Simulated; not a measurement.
# YKAg2, r2SCAN: a self-consistent calculation at fixed positions

Program: an electronic-structure code (development build), plane waves with its own PAW datasets. The cell is a known structure type with other elements put in, at an estimated volume, with no exact symmetry. It was generated, and needn't be a real material.

## Input

Lengths are in Å, energies in eV and positions fractional. Keys for the starting density, mixing and convergence are left out.

```yaml
crystal:
  lattice:
    - [4.10871716, -0.04142743, 0.05599561]
    - [-2.09023659, 3.7060117, -0.0358066]
    - [0.12548769, -2.47321696, 7.49641186]
  atoms:
    - { symbol: "Y", position: [0.547988, 0.040179, 0.50749] }
    - { symbol: K, position: [0.006799, 0.983403, 0.997061] }
    - { symbol: Ag, position: [0.2517, 0.463037, 0.697864] }
    - { symbol: Ag, position: [0.761808, 0.552998, 0.290037] }
kpoints:
  mp_grid: { grid: [5, 5, 3], shift: [0.5, 0.0, 0.0] }
magnetization:
  spin_polarized: false
scf:
  occupations: { method: fermi_dirac }
  lower_state_search: "off"
hamiltonian:
  pseudopotentials: { kind: paw }
  xc: r2scan
basis:
  ecutwfc: 500
```

## Result

- Free energy: -20609.2425 eV per cell, -5152.3106 eV per atom (its zero depends on the PAW datasets)
- Energy extrapolated to zero smearing: -20609.1961 eV per cell
- Valence electrons: 58
- k-points at the start of the run: 38
- Spin: not polarised

Electrons near each atom are the smooth valence density's integral over a sphere (radii in Å: Y 1.40, K 1.40, Ag 1.40). The spheres may overlap, only waves up to 11 Å⁻¹ are summed, and the values aren't ionic charges.

| Atom | Electrons |
|---|---|
| Y 1 | 8.88 |
| K 2 | 7.87 |
| Ag 3 | 18.20 |
| Ag 4 | 18.13 |

Long-wave Fourier components of the smooth valence density, as its integral over the cell times exp(-iG·r), in electrons:

| h k l | d, Å | Re | Im |
|---|---|---|---|
| 0 0 1 | 7.489 | -11.7 | 0.21 |
| 0 0 2 | 3.744 | -11.8 | -2.23 |
| 0 1 -1 | 3.638 | -0.09 | 1.72 |
| 1 -1 0 | 3.558 | 6.64 | -0.49 |
| 1 0 0 | 3.526 | 0.87 | 1.50 |
| 0 1 0 | 3.497 | -15.2 | 0.42 |
| 1 -1 1 | 3.470 | -16.1 | -2.59 |
| 1 0 -1 | 3.371 | -15.1 | 0.30 |
| 0 1 -2 | 3.087 | 34.8 | -3.59 |
| 1 0 1 | 3.035 | 34.2 | -2.00 |
| 1 -1 -1 | 3.006 | 31.8 | -1.49 |
| 1 -1 2 | 2.854 | 7.75 | 0.85 |
| 0 1 1 | 2.844 | 13.3 | 1.91 |
| 1 0 -2 | 2.760 | 12.3 | -0.84 |

This state isn't known to be the ground state.
